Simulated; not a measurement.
# Ce4Co2Si6, r2SCAN: a self-consistent calculation at fixed positions

Program: an electronic-structure code (development build), plane waves with its own PAW datasets. The cell is a slab in vacuum. It was generated, and needn't be a real material.

## Input

Lengths are in Å, energies in eV and positions fractional. Keys for the starting density, mixing and convergence are left out.

```yaml
crystal:
  lattice:
    - [8.39647, 0.0, 0.0]
    - [-0.138046, 4.218355, 0.0]
    - [0.0, 0.0, 23.16629275]
  atoms:
    - { symbol: Ce, position: [0.874496, 0.985991, 0.42279117] }
    - { symbol: Ce, position: [0.623759, 0.966198, 0.57486807] }
    - { symbol: Ce, position: [0.115145, 0.907007, 0.57313709] }
    - { symbol: Ce, position: [0.343755, 0.041733, 0.43228321] }
    - { symbol: Co, position: [0.340386, 0.449624, 0.52379309] }
    - { symbol: Co, position: [0.841519, 0.430095, 0.62671684] }
    - { symbol: Si, position: [0.12219, 0.458427, 0.47157383] }
    - { symbol: Si, position: [0.142819, 0.519968, 0.368334] }
    - { symbol: Si, position: [0.354429, 0.416639, 0.6330876] }
    - { symbol: Si, position: [0.618608, 0.4886, 0.3669124] }
    - { symbol: Si, position: [0.598341, 0.490954, 0.47185189] }
    - { symbol: Si, position: [0.862789, 0.510722, 0.5352897] }
kpoints:
  mp_grid: { grid: [2, 4, 1], shift: [0.0, 0.5, 0.0] }
magnetization:
  spin_polarized: false
scf:
  occupations: { method: fermi_dirac, width: 0.0421 }
  lower_state_search: standard
hamiltonian:
  pseudopotentials: { kind: paw }
  xc: r2scan
efield:
  axis: 3
  dipole_correction: true
basis:
  ecutwfc: 500
```

## Result

- Free energy: -40453.8102 eV per cell, -3371.1509 eV per atom (its zero depends on the PAW datasets)
- Energy extrapolated to zero smearing: -40453.7493 eV per cell
- Valence electrons: 106
- k-points at the start of the run: 4
- Spin: not polarised

Electrons near each atom are the smooth valence density's integral over a sphere (radii in Å: Ce 1.40, Co 1.39, Si 1.40). The spheres may overlap, only waves up to 11 Å⁻¹ are summed, and the values aren't ionic charges.

| Atom | Electrons |
|---|---|
| Ce 1 | 9.19 |
| Ce 2 | 9.22 |
| Ce 3 | 9.27 |
| Ce 4 | 9.34 |
| Co 5 | 16.85 |
| Co 6 | 16.45 |
| Si 7 | 3.67 |
| Si 8 | 3.06 |
| Si 9 | 2.93 |
| Si 10 | 2.96 |
| Si 11 | 3.36 |
| Si 12 | 3.55 |

Long-wave Fourier components of the smooth valence density, as its integral over the cell times exp(-iG·r), in electrons:

| h k l | d, Å | Re | Im |
|---|---|---|---|
| 0 0 1 | 23.166 | -90.1 | 11.4 |
| 0 0 2 | 11.583 | 51.6 | -17.1 |
| 1 0 0 | 8.392 | 1.36 | -1.97 |
| 1 0 1 | 7.890 | -6.15 | 8.33 |
| 1 0 -1 | 7.890 | 7.59 | 1.72 |
| 0 0 3 | 7.722 | -11.0 | 14.9 |
| 1 0 2 | 6.796 | 3.35 | -16.4 |
| 1 0 -2 | 6.796 | -15.0 | -8.21 |
| 0 0 4 | 5.792 | -14.2 | -7.10 |
| 1 0 3 | 5.682 | 6.17 | 20.7 |
| 1 0 -3 | 5.682 | 16.1 | 17.9 |
| 1 0 4 | 4.767 | -17.4 | -17.7 |
| 1 0 -4 | 4.767 | -9.66 | -25.0 |
| 0 0 5 | 4.633 | 19.1 | -0.80 |

This state isn't known to be the ground state.
